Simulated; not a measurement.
# I11Cs4Te2, r2SCAN: a self-consistent calculation at fixed positions

Program: an electronic-structure code (development build), plane waves with its own PAW datasets. The cell is a crystal's, with a point defect. It was generated, and needn't be a real material.

## Input

Lengths are in Å, energies in eV and positions fractional. Keys for the starting density, mixing and convergence are left out.

```yaml
crystal:
  lattice:
    - [-5.855458, -0.077073, 5.788418]
    - [5.806167, 0.142395, 5.739127]
    - [0.219468, 11.166256, 0.065322]
  atoms:
    - { symbol: I, position: [0.247435, 0.760308, 0.520276] }
    - { symbol: I, position: [0.756471, 0.245883, 0.004995] }
    - { symbol: I, position: [0.993813, 0.988746, 0.249448] }
    - { symbol: I, position: [0.484654, 0.498716, 0.760994] }
    - { symbol: I, position: [0.256453, 0.742694, 0.998797] }
    - { symbol: I, position: [0.760802, 0.236654, 0.503258] }
    - { symbol: I, position: [0.027294, 0.99685, 0.735287] }
    - { symbol: I, position: [0.502356, 0.513143, 0.246602] }
    - { symbol: I, position: [0.255423, 0.249755, 0.985024] }
    - { symbol: I, position: [0.732408, 0.754583, 0.524232] }
    - { symbol: I, position: [0.255301, 0.231909, 0.484973] }
    - { symbol: Cs, position: [0.022603, 0.490981, 0.244923] }
    - { symbol: Cs, position: [0.51023, 0.007451, 0.751751] }
    - { symbol: Cs, position: [0.978398, 0.477853, 0.769236] }
    - { symbol: Cs, position: [0.484257, 0.008045, 0.246613] }
    - { symbol: Te, position: [0.977566, 0.001186, 0.998744] }
    - { symbol: Te, position: [0.48728, 0.487074, 0.48488] }
kpoints:
  mp_grid: { grid: [3, 3, 2], shift: [0.0, 0.0, 0.5] }
magnetization:
  spin_polarized: false
scf:
  occupations: { method: fermi_dirac }
  lower_state_search: "off"
hamiltonian:
  pseudopotentials: { kind: paw }
  xc: r2scan
basis:
  ecutwfc: 500
```

## Result

- Free energy: -119556.2248 eV per cell, -7032.7191 eV per atom (its zero depends on the PAW datasets)
- Energy extrapolated to zero smearing: -119556.1613 eV per cell
- Valence electrons: 255
- k-points at the start of the run: 9
- Spin: not polarised

Electrons near each atom are the smooth valence density's integral over a sphere (radii in Å: I 1.40, Cs 1.40, Te 1.40). The spheres may overlap, only waves up to 11 Å⁻¹ are summed, and the values aren't ionic charges.

| Atom | Electrons |
|---|---|
| I 1 | 15.07 |
| I 2 | 15.13 |
| I 3 | 15.11 |
| I 4 | 15.09 |
| I 5 | 15.09 |
| I 6 | 15.07 |
| I 7 | 15.09 |
| I 8 | 15.14 |
| I 9 | 15.09 |
| I 10 | 15.09 |
| I 11 | 15.11 |
| Cs 12 | 6.68 |
| Cs 13 | 6.68 |
| Cs 14 | 6.68 |
| Cs 15 | 6.68 |
| Te 16 | 13.94 |
| Te 17 | 13.89 |

Long-wave Fourier components of the smooth valence density, as its integral over the cell times exp(-iG·r), in electrons:

| h k l | d, Å | Re | Im |
|---|---|---|---|
| 0 0 1 | 11.160 | -14.4 | 3.15 |
| 1 0 0 | 8.232 | -1.80 | -18.7 |
| 0 1 0 | 8.159 | 4.47 | -16.4 |
| 0 1 1 | 6.700 | 17.7 | -12.7 |
| 1 0 -1 | 6.685 | 24.5 | -12.8 |
| 1 0 1 | 6.566 | 27.6 | -11.1 |
| 0 1 -1 | 6.479 | 21.3 | -15.4 |
| 1 -1 0 | 5.827 | 44.4 | 4.08 |
| 1 1 0 | 5.763 | 73.5 | 0.17 |
| 0 0 2 | 5.580 | 43.1 | -1.51 |
| 1 -1 -1 | 5.249 | -16.6 | 4.19 |
| 1 1 1 | 5.146 | 15.4 | 1.51 |
| 1 1 -1 | 5.096 | 10.8 | 4.09 |
| 1 -1 1 | 5.086 | -12.9 | 1.92 |

This state isn't known to be the ground state.
